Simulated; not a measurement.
# Nb3Ga6, r2SCAN: a self-consistent calculation at fixed positions

Program: an electronic-structure code (development build), plane waves with its own PAW datasets. The cell is a known structure type with other elements put in, at an estimated volume. It was generated, and needn't be a real material.

## Input

Lengths are in Å, energies in eV and positions fractional. Keys for the starting density, mixing and convergence are left out.

```yaml
crystal:
  lattice:
    - [2.520426, 4.365503, 0.0]
    - [-2.520426, 4.365503, 0.0]
    - [0.0, 0.0, 6.883208]
  atoms:
    - { symbol: Nb, position: [0.5, 0.5, 0.5] }
    - { symbol: Nb, position: [0.5, 0.0, 0.83333] }
    - { symbol: Nb, position: [0.0, 0.5, 0.16667] }
    - { symbol: Ga, position: [0.16667, 0.16667, 0.5] }
    - { symbol: Ga, position: [0.83333, 0.33334, 0.83333] }
    - { symbol: Ga, position: [0.66666, 0.16667, 0.16667] }
    - { symbol: Ga, position: [0.83333, 0.83333, 0.5] }
    - { symbol: Ga, position: [0.16667, 0.66666, 0.83333] }
    - { symbol: Ga, position: [0.33334, 0.83333, 0.16667] }
kpoints:
  mp_grid: { grid: [4, 4, 3], shift: [0.0, 0.0, 0.0] }
magnetization:
  spin_polarized: false
scf:
  occupations: { method: fermi_dirac }
  lower_state_search: "off"
hamiltonian:
  pseudopotentials: { kind: paw }
  xc: r2scan
basis:
  ecutwfc: 500
```

## Result

- Free energy: -36433.6416 eV per cell, -4048.1824 eV per atom (its zero depends on the PAW datasets)
- Energy extrapolated to zero smearing: -36433.5155 eV per cell
- Valence electrons: 117
- k-points at the start of the run: 8
- Spin: not polarised

Electrons near each atom are the smooth valence density's integral over a sphere (radii in Å: Nb 1.40, Ga 1.40). The spheres may overlap, only waves up to 11 Å⁻¹ are summed, and the values aren't ionic charges.

| Atom | Electrons |
|---|---|
| Nb 1 | 11.22 |
| Nb 2 | 11.22 |
| Nb 3 | 11.22 |
| Ga 4 | 12.16 |
| Ga 5 | 12.16 |
| Ga 6 | 12.16 |
| Ga 7 | 12.16 |
| Ga 8 | 12.16 |
| Ga 9 | 12.16 |

Long-wave Fourier components of the smooth valence density, as its integral over the cell times exp(-iG·r), in electrons:

| h k l | d, Å | Re | Im |
|---|---|---|---|
| 1 1 0 | 4.365 | 1.34 | 0.00 |
| 0 1 0 | 4.365 | 1.34 | 0.00 |
| 1 0 0 | 4.365 | 1.34 | 0.00 |
| 0 1 1 | 3.687 | -1.81 | -3.13 |
| 0 1 -1 | 3.687 | -1.81 | 3.13 |
| 1 0 1 | 3.687 | -1.81 | 3.13 |
| 1 0 -1 | 3.687 | -1.81 | -3.13 |
| 1 1 1 | 3.687 | 3.61 | 0.00 |
| 1 1 -1 | 3.687 | 3.61 | 0.00 |
| 0 1 2 | 2.703 | 2.68 | -4.64 |
| 0 1 -2 | 2.703 | 2.68 | 4.64 |
| 1 0 2 | 2.703 | 2.68 | 4.64 |
| 1 0 -2 | 2.703 | 2.68 | -4.64 |
| 1 1 2 | 2.703 | -5.36 | 0.00 |

This state isn't known to be the ground state.
